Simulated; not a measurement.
# O8H4P2Cs2, a composed functional: a self-consistent calculation at fixed positions

Program: an electronic-structure code (development build), plane waves with its own PAW datasets. The cell is strained, with displaced atoms. It was generated, and needn't be a real material.

## Input

Lengths are in Å, energies in eV and positions fractional. Keys for the starting density, mixing and convergence are left out.

```yaml
crystal:
  lattice:
    - [8.181149, -0.259064, 0.108624]
    - [-0.209, 6.506152, -0.239526]
    - [-1.472919, -0.125772, 4.477791]
  atoms:
    - { symbol: O, position: [0.324788, 0.761186, 0.85276] }
    - { symbol: O, position: [0.674803, 0.245426, 0.14613] }
    - { symbol: H, position: [0.351697, 0.752584, 0.201477] }
    - { symbol: H, position: [0.644703, 0.244943, 0.806214] }
    - { symbol: P, position: [0.23432, 0.737327, 0.54478] }
    - { symbol: P, position: [0.752731, 0.241934, 0.466011] }
    - { symbol: O, position: [0.3935, 0.745618, 0.385321] }
    - { symbol: O, position: [0.610461, 0.245051, 0.606691] }
    - { symbol: H, position: [0.004445, 0.507333, 0.506657] }
    - { symbol: H, position: [0.001854, 0.002916, 0.50301] }
    - { symbol: O, position: [0.126054, 0.555629, 0.425751] }
    - { symbol: O, position: [0.875063, 0.059188, 0.579093] }
    - { symbol: O, position: [0.87528, 0.441533, 0.587239] }
    - { symbol: O, position: [0.122058, 0.950312, 0.402402] }
    - { symbol: Cs, position: [0.273254, 0.247234, 0.055312] }
    - { symbol: Cs, position: [0.738362, 0.748032, 0.973544] }
kpoints:
  mp_grid: { grid: [3, 3, 4], shift: [0.5, 0.0, 0.5] }
magnetization:
  spin_polarized: false
scf:
  occupations: { method: fermi_dirac }
  lower_state_search: "off"
hamiltonian:
  pseudopotentials: { kind: paw }
  xc: { exchange: { b88: 0.75, rpbe: 0.25 }, correlation: lda }
basis:
  ecutwfc: 420
```

## Result

- Free energy: -17741.5006 eV per cell, -1108.8438 eV per atom (its zero depends on the PAW datasets)
- Energy extrapolated to zero smearing: -17741.5006 eV per cell
- Valence electrons: 80
- k-points at the start of the run: 18
- Spin: not polarised

Electrons near each atom are the smooth valence density's integral over a sphere (radii in Å: O 0.95, H 0.66, P 1.39, Cs 1.40). The spheres may overlap, only waves up to 11 Å⁻¹ are summed, and the values aren't ionic charges.

| Atom | Electrons |
|---|---|
| O 1 | 6.05 |
| O 2 | 6.02 |
| H 3 | 1.51 |
| H 4 | 1.28 |
| P 5 | 9.66 |
| P 6 | 9.96 |
| O 7 | 6.10 |
| O 8 | 6.21 |
| H 9 | 0.75 |
| H 10 | 0.71 |
| O 11 | 6.12 |
| O 12 | 5.88 |
| O 13 | 5.94 |
| O 14 | 5.76 |
| Cs 15 | 6.71 |
| Cs 16 | 6.71 |

Long-wave Fourier components of the smooth valence density, as its integral over the cell times exp(-iG·r), in electrons:

| h k l | d, Å | Re | Im |
|---|---|---|---|
| 1 0 0 | 7.785 | 1.77 | 0.22 |
| 0 1 0 | 6.483 | 0.71 | -0.40 |
| 1 -1 0 | 5.200 | -18.1 | -0.08 |
| 1 1 0 | 4.789 | 17.7 | 0.48 |
| 1 0 -1 | 4.527 | -6.11 | -0.45 |
| 0 0 1 | 4.488 | -16.4 | -1.08 |
| 2 0 0 | 3.893 | -16.5 | 0.26 |
| 0 1 -1 | 3.825 | 0.91 | 1.27 |
| 1 1 -1 | 3.758 | -16.8 | -0.63 |
| 1 -1 -1 | 3.666 | 16.1 | 0.49 |
| 0 1 1 | 3.568 | 0.37 | 0.03 |
| 2 0 -1 | 3.515 | -1.35 | 0.55 |
| 2 -1 0 | 3.467 | 9.84 | -0.28 |
| 1 0 1 | 3.461 | -16.9 | 0.30 |

This state isn't known to be the ground state.
